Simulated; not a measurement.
# O4AsB, a composed functional: a self-consistent calculation at fixed positions

Program: an electronic-structure code (development build), plane waves with its own PAW datasets. The cell is strained, with displaced atoms. It was generated, and needn't be a real material.

## Input

Lengths are in Å, energies in eV and positions fractional. Keys for the starting density, mixing and convergence are left out.

```yaml
crystal:
  lattice:
    - [0.000183, 4.483206, 0.1021]
    - [4.407632, 0.000183, -0.047448]
    - [2.240106, 2.163802, -3.343544]
  atoms:
    - { symbol: O, position: [0.406594, 0.254623, 0.757953] }
    - { symbol: O, position: [0.681231, 0.128048, 0.268941] }
    - { symbol: O, position: [0.876329, 0.963775, 0.742693] }
    - { symbol: O, position: [0.023659, 0.597666, 0.274418] }
    - { symbol: As, position: [0.019728, 0.028405, 0.966003] }
    - { symbol: B, position: [0.76043, 0.257133, 0.483299] }
kpoints:
  mp_grid: { grid: [5, 5, 5], shift: [0.0, 0.5, 0.5] }
magnetization:
  spin_polarized: false
scf:
  occupations: { method: gaussian, width: 0.0445 }
  lower_state_search: "off"
hamiltonian:
  pseudopotentials: { kind: paw }
  xc:
    exchange: { pbe: { weight: 1.0, kappa: 0.876, mu: 0.2002 } }
    correlation: pbe
basis:
  ecutwfc: 420
```

## Result

- Free energy: -7266.4006 eV per cell, -1211.0668 eV per atom (its zero depends on the PAW datasets)
- Energy extrapolated to zero smearing: -7266.4006 eV per cell
- Valence electrons: 42
- k-points at the start of the run: 63
- Spin: not polarised

Electrons near each atom are the smooth valence density's integral over a sphere (radii in Å: O 0.95, As 1.40, B 1.15). The spheres may overlap, only waves up to 11 Å⁻¹ are summed, and the values aren't ionic charges.

| Atom | Electrons |
|---|---|
| O 1 | 6.05 |
| O 2 | 5.82 |
| O 3 | 6.04 |
| O 4 | 5.93 |
| As 5 | 17.53 |
| B 6 | 4.64 |

Long-wave Fourier components of the smooth valence density, as its integral over the cell times exp(-iG·r), in electrons:

| h k l | d, Å | Re | Im |
|---|---|---|---|
| 1 0 0 | 3.812 | 13.3 | 4.73 |
| 0 1 1 | 3.724 | 13.9 | 6.86 |
| 1 0 1 | 3.654 | 12.9 | -4.57 |
| 0 1 0 | 3.652 | 14.6 | -7.87 |
| 0 0 1 | 3.368 | 7.63 | 2.13 |
| 1 1 1 | 3.143 | 8.50 | -0.16 |
| 1 -1 0 | 3.140 | 6.97 | -1.35 |
| 1 -1 -1 | 2.353 | 9.08 | -13.7 |
| 1 1 0 | 2.317 | 7.19 | 9.58 |
| 1 1 2 | 2.279 | 8.27 | -11.4 |
| 1 -1 1 | 2.244 | 9.77 | 13.6 |
| 2 0 1 | 2.240 | -2.00 | 0.58 |
| 0 2 1 | 2.203 | -0.34 | -1.61 |
| 1 0 -1 | 2.045 | 4.33 | -1.16 |

This state isn't known to be the ground state.
